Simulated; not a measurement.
# P2Li6, a composed functional: a self-consistent calculation at fixed positions

Program: an electronic-structure code (development build), plane waves with its own PAW datasets. The cell is a known structure type with other elements put in, at an estimated volume. It was generated, and needn't be a real material.

## Input

Lengths are in Å, energies in eV and positions fractional. Keys for the starting density, mixing and convergence are left out.

```yaml
crystal:
  lattice:
    - [2.180754, 3.777173, 0.0]
    - [-2.180754, 3.777173, 0.0]
    - [0.0, 0.0, 7.764616]
  atoms:
    - { symbol: P, position: [0.3333, 0.3334, 0.25] }
    - { symbol: P, position: [0.6666, 0.6667, 0.75] }
    - { symbol: Li, position: [0.0, 0.0, 0.25] }
    - { symbol: Li, position: [0.0, 0.0, 0.75] }
    - { symbol: Li, position: [0.3333, 0.3334, 0.597] }
    - { symbol: Li, position: [0.6666, 0.6667, 0.097] }
    - { symbol: Li, position: [0.3333, 0.3334, 0.903] }
    - { symbol: Li, position: [0.6667, 0.6667, 0.403] }
kpoints:
  mp_grid: { grid: [5, 5, 3], shift: [0.0, 0.0, 0.0] }
magnetization:
  spin_polarized: false
scf:
  occupations: { method: fermi_dirac, width: 0.0157 }
  lower_state_search: "off"
hamiltonian:
  pseudopotentials: { kind: paw }
  xc: { exchange: r2scan, correlation: pbe }
total_charge: -1
basis:
  ecutwfc: 500
```

## Result

- Free energy: -2751.2122 eV per cell, -343.9015 eV per atom (its zero depends on the PAW datasets)
- Energy extrapolated to zero smearing: -2751.2114 eV per cell
- Valence electrons: 29
- k-points at the start of the run: 38
- Spin: not polarised

Electrons near each atom are the smooth valence density's integral over a sphere (radii in Å: P 1.39, Li 1.40). The spheres may overlap, only waves up to 11 Å⁻¹ are summed, and the values aren't ionic charges.

| Atom | Electrons |
|---|---|
| P 1 | 4.54 |
| P 2 | 4.54 |
| Li 3 | 2.90 |
| Li 4 | 2.90 |
| Li 5 | 2.71 |
| Li 6 | 2.71 |
| Li 7 | 2.71 |
| Li 8 | 2.71 |

Long-wave Fourier components of the smooth valence density, as its integral over the cell times exp(-iG·r), in electrons:

| h k l | d, Å | Re | Im |
|---|---|---|---|
| 0 0 2 | 3.882 | -7.02 | 0.00 |
| 0 1 0 | 3.777 | -2.71 | 0.00 |
| 1 0 0 | 3.777 | -2.70 | 0.00 |
| 1 1 0 | 3.777 | -2.70 | 0.00 |
| 0 1 1 | 3.397 | -0.24 | 0.00 |
| 0 1 -1 | 3.397 | 0.24 | 0.00 |
| 1 0 1 | 3.397 | -0.24 | 0.00 |
| 1 0 -1 | 3.397 | 0.24 | 0.00 |
| 1 1 1 | 3.397 | 0.25 | 0.00 |
| 1 1 -1 | 3.397 | -0.24 | 0.00 |
| 0 1 2 | 2.707 | -3.30 | 0.00 |
| 0 1 -2 | 2.707 | -3.30 | 0.00 |
| 1 0 2 | 2.707 | -3.30 | 0.00 |
| 1 0 -2 | 2.707 | -3.30 | 0.00 |

This state isn't known to be the ground state.
